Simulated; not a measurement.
# CsHg, PBE: a self-consistent calculation at fixed positions

Program: an electronic-structure code (development build), plane waves with its own PAW datasets. The cell is a known structure type with other elements put in, at an estimated volume. It was generated, and needn't be a real material.

## Input

Lengths are in Å, energies in eV and positions fractional. Keys for the starting density, mixing and convergence are left out.

```yaml
crystal:
  lattice:
    - [0.0, 3.431979, 3.431979]
    - [3.431979, 0.0, 3.431979]
    - [3.431979, 3.431979, 0.0]
  atoms:
    - { symbol: Cs, position: [0.0, 0.0, 0.0] }
    - { symbol: Hg, position: [0.5, 0.5, 0.5] }
kpoints:
  mp_grid: { grid: [5, 5, 5], shift: [0.0, 0.0, 0.0] }
magnetization:
  spin_polarized: false
scf:
  occupations: { method: fermi_dirac }
  lower_state_search: "off"
hamiltonian:
  pseudopotentials: { kind: paw }
  xc: pbe
basis:
  ecutwfc: 420
```

## Result

- Free energy: -19484.1395 eV per cell, -9742.0698 eV per atom (its zero depends on the PAW datasets)
- Energy extrapolated to zero smearing: -19484.1167 eV per cell
- Valence electrons: 29
- k-points at the start of the run: 10
- Spin: not polarised

Electrons near each atom are the smooth valence density's integral over a sphere (radii in Å: Cs 1.40, Hg 1.40). The spheres may overlap, only waves up to 11 Å⁻¹ are summed, and the values aren't ionic charges.

| Atom | Electrons |
|---|---|
| Cs 1 | 6.71 |
| Hg 2 | 18.59 |

Long-wave Fourier components of the smooth valence density, as its integral over the cell times exp(-iG·r), in electrons:

| h k l | d, Å | Re | Im |
|---|---|---|---|
| 0 0 1 | 3.963 | -10.5 | 0.00 |
| 0 1 0 | 3.963 | -10.5 | 0.00 |
| 1 0 0 | 3.963 | -10.5 | 0.00 |
| 1 1 1 | 3.963 | -10.5 | 0.00 |
| 0 1 1 | 3.432 | 17.6 | 0.00 |
| 1 0 1 | 3.432 | 17.6 | 0.00 |
| 1 1 0 | 3.432 | 17.6 | 0.00 |
| 0 1 -1 | 2.427 | 11.8 | 0.00 |
| 1 0 -1 | 2.427 | 11.8 | 0.00 |
| 1 1 2 | 2.427 | 11.8 | 0.00 |
| 1 2 1 | 2.427 | 11.8 | 0.00 |
| 1 -1 0 | 2.427 | 11.8 | 0.00 |
| 2 1 1 | 2.427 | 11.8 | 0.00 |
| 0 1 2 | 2.070 | -7.39 | 0.00 |

This state isn't known to be the ground state.
